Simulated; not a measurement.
# U2S2, r2SCAN: a self-consistent calculation at fixed positions

Program: an electronic-structure code (development build), plane waves with its own PAW datasets. The cell is a known structure type with other elements put in, at an estimated volume. It was generated, and needn't be a real material.

## Input

Lengths are in Å, energies in eV and positions fractional. Keys for the starting density, mixing and convergence are left out.

```yaml
crystal:
  lattice:
    - [3.734406, 0.0, 0.0]
    - [0.0, 3.734406, 0.0]
    - [0.0, 0.0, 6.637776]
  atoms:
    - { symbol: U, position: [0.0, 0.5, 0.19] }
    - { symbol: U, position: [0.5, 0.0, 0.81] }
    - { symbol: S, position: [0.0, 0.5, 0.69] }
    - { symbol: S, position: [0.5, 0.0, 0.31] }
kpoints:
  mp_grid: { grid: [5, 5, 3], shift: [0.5, 0.5, 0.5] }
magnetization:
  spin_polarized: false
scf:
  occupations: { method: fermi_dirac }
  lower_state_search: standard
hamiltonian:
  pseudopotentials: { kind: paw }
  xc: r2scan
basis:
  ecutwfc: 500
```

## Result

- Free energy: -30013.4943 eV per cell, -7503.3736 eV per atom (its zero depends on the PAW datasets)
- Energy extrapolated to zero smearing: -30013.2426 eV per cell
- Valence electrons: 40
- k-points at the start of the run: 12
- Spin: not polarised

Electrons near each atom are the smooth valence density's integral over a sphere (radii in Å: U 1.40, S 1.32). The spheres may overlap, only waves up to 11 Å⁻¹ are summed, and the values aren't ionic charges.

| Atom | Electrons |
|---|---|
| U 1 | 10.86 |
| U 2 | 10.86 |
| S 3 | 5.51 |
| S 4 | 5.51 |

Long-wave Fourier components of the smooth valence density, as the integral over the cell of the density times exp(-iG·r), in electrons:

| h k l | d, Å | Re | Im |
|---|---|---|---|
| 0 0 1 | 6.638 | 4.68 | 0.00 |
| 0 0 2 | 3.319 | -13.8 | 0.00 |
| 0 1 1 | 3.255 | 0.00 | 5.83 |
| 0 1 -1 | 3.255 | 0.00 | -5.83 |
| 1 0 1 | 3.255 | 0.00 | -5.83 |
| 1 0 -1 | 3.255 | 0.00 | 5.83 |
| 1 1 0 | 2.641 | -12.3 | 0.00 |
| 1 -1 0 | 2.641 | -12.3 | 0.00 |
| 0 1 2 | 2.481 | 0.00 | 7.61 |
| 0 1 -2 | 2.481 | 0.00 | -7.61 |
| 1 0 2 | 2.481 | 0.00 | -7.61 |
| 1 0 -2 | 2.481 | 0.00 | 7.61 |
| 1 1 1 | 2.454 | -1.31 | 0.00 |
| 1 1 -1 | 2.454 | -1.31 | 0.00 |

This state isn't known to be the ground state.
